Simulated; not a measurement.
# Sr2C12Ge2Te2, PBE: a self-consistent calculation at fixed positions

Program: an electronic-structure code (development build), plane waves with its own PAW datasets. The cell is a slab in vacuum. It was generated, and needn't be a real material.

## Input

Lengths are in Å, energies in eV and positions fractional. Keys for the starting density, mixing and convergence are left out.

```yaml
crystal:
  lattice:
    - [7.045486, 0.0, 0.0]
    - [-1.665913, 4.597136, 0.0]
    - [0.0, 0.0, 22.48618368]
  atoms:
    - { symbol: Sr, position: [0.684623, 0.197137, 0.46585546] }
    - { symbol: Sr, position: [0.290943, 0.526641, 0.61150754] }
    - { symbol: C, position: [0.043334, 0.627797, 0.45644927] }
    - { symbol: C, position: [0.623197, 0.888549, 0.60119641] }
    - { symbol: C, position: [0.131517, 0.11892, 0.41956696] }
    - { symbol: C, position: [0.742296, 0.448439, 0.56699116] }
    - { symbol: C, position: [0.27787, 0.636035, 0.36408065] }
    - { symbol: C, position: [0.868202, 0.946767, 0.51162792] }
    - { symbol: C, position: [0.652893, 0.02116, 0.36204517] }
    - { symbol: C, position: [0.258102, 0.306575, 0.5094784] }
    - { symbol: C, position: [0.356582, 0.87012, 0.47328443] }
    - { symbol: C, position: [0.962593, 0.166964, 0.62413391] }
    - { symbol: C, position: [0.519033, 0.517661, 0.41923141] }
    - { symbol: C, position: [0.111173, 0.830739, 0.56350845] }
    - { symbol: Ge, position: [0.126773, 0.939562, 0.49101058] }
    - { symbol: Ge, position: [0.724804, 0.25304, 0.63795483] }
    - { symbol: Te, position: [0.261272, 0.494262, 0.43967973] }
    - { symbol: Te, position: [0.866382, 0.810146, 0.58775043] }
kpoints:
  mp_grid: { grid: [3, 4, 1], shift: [0.0, 0.0, 0.0] }
magnetization:
  spin_polarized: false
scf:
  occupations: { method: fermi_dirac }
hamiltonian:
  pseudopotentials: { kind: paw }
  xc: pbe
basis:
  ecutwfc: 420
efield:
  axis: 3
  dipole_correction: true
```

## Result

- Free energy: -32577.6280 eV per cell, -1809.8682 eV per atom (its zero depends on the PAW datasets)
- Energy extrapolated to zero smearing: -32577.4109 eV per cell
- Valence electrons: 128
- k-points at the start of the run: 7
- Spin: not polarised

Electrons near each atom are the smooth valence density's integral over a sphere (radii in Å: Sr 1.40, C 1.06, Ge 1.40, Te 1.40). The spheres may overlap, only waves up to 11 Å⁻¹ are summed, and the values aren't ionic charges.

| Atom | Electrons |
|---|---|
| Sr 1 | 8.36 |
| Sr 2 | 8.22 |
| C 3 | 4.11 |
| C 4 | 3.90 |
| C 5 | 3.91 |
| C 6 | 4.12 |
| C 7 | 3.47 |
| C 8 | 3.95 |
| C 9 | 2.93 |
| C 10 | 4.10 |
| C 11 | 3.97 |
| C 12 | 3.99 |
| C 13 | 3.59 |
| C 14 | 4.27 |
| Ge 15 | 16.23 |
| Ge 16 | 13.94 |
| Te 17 | 16.54 |
| Te 18 | 16.35 |

Long-wave Fourier components of the smooth valence density, as its integral over the cell times exp(-iG·r), in electrons:

| h k l | d, Å | Re | Im |
|---|---|---|---|
| 0 0 1 | 22.486 | -109 | 13.6 |
| 0 0 2 | 11.243 | 63.2 | -17.1 |
| 0 0 3 | 7.495 | -14.9 | 7.14 |
| 1 0 0 | 6.624 | 13.1 | -3.18 |
| 1 0 1 | 6.354 | -32.0 | 13.4 |
| 1 0 -1 | 6.354 | 5.70 | 0.16 |
| 1 0 2 | 5.707 | 41.5 | -25.3 |
| 1 0 -2 | 5.707 | -15.8 | -4.08 |
| 0 0 4 | 5.622 | -14.2 | 10.8 |
| 1 0 3 | 4.963 | -37.4 | 31.0 |
| 1 0 -3 | 4.963 | 15.3 | 9.59 |
| 0 1 0 | 4.597 | 3.07 | 2.01 |
| 1 -1 0 | 4.577 | 0.96 | 6.37 |
| 0 1 1 | 4.504 | -0.99 | -0.75 |

This state isn't known to be the ground state.
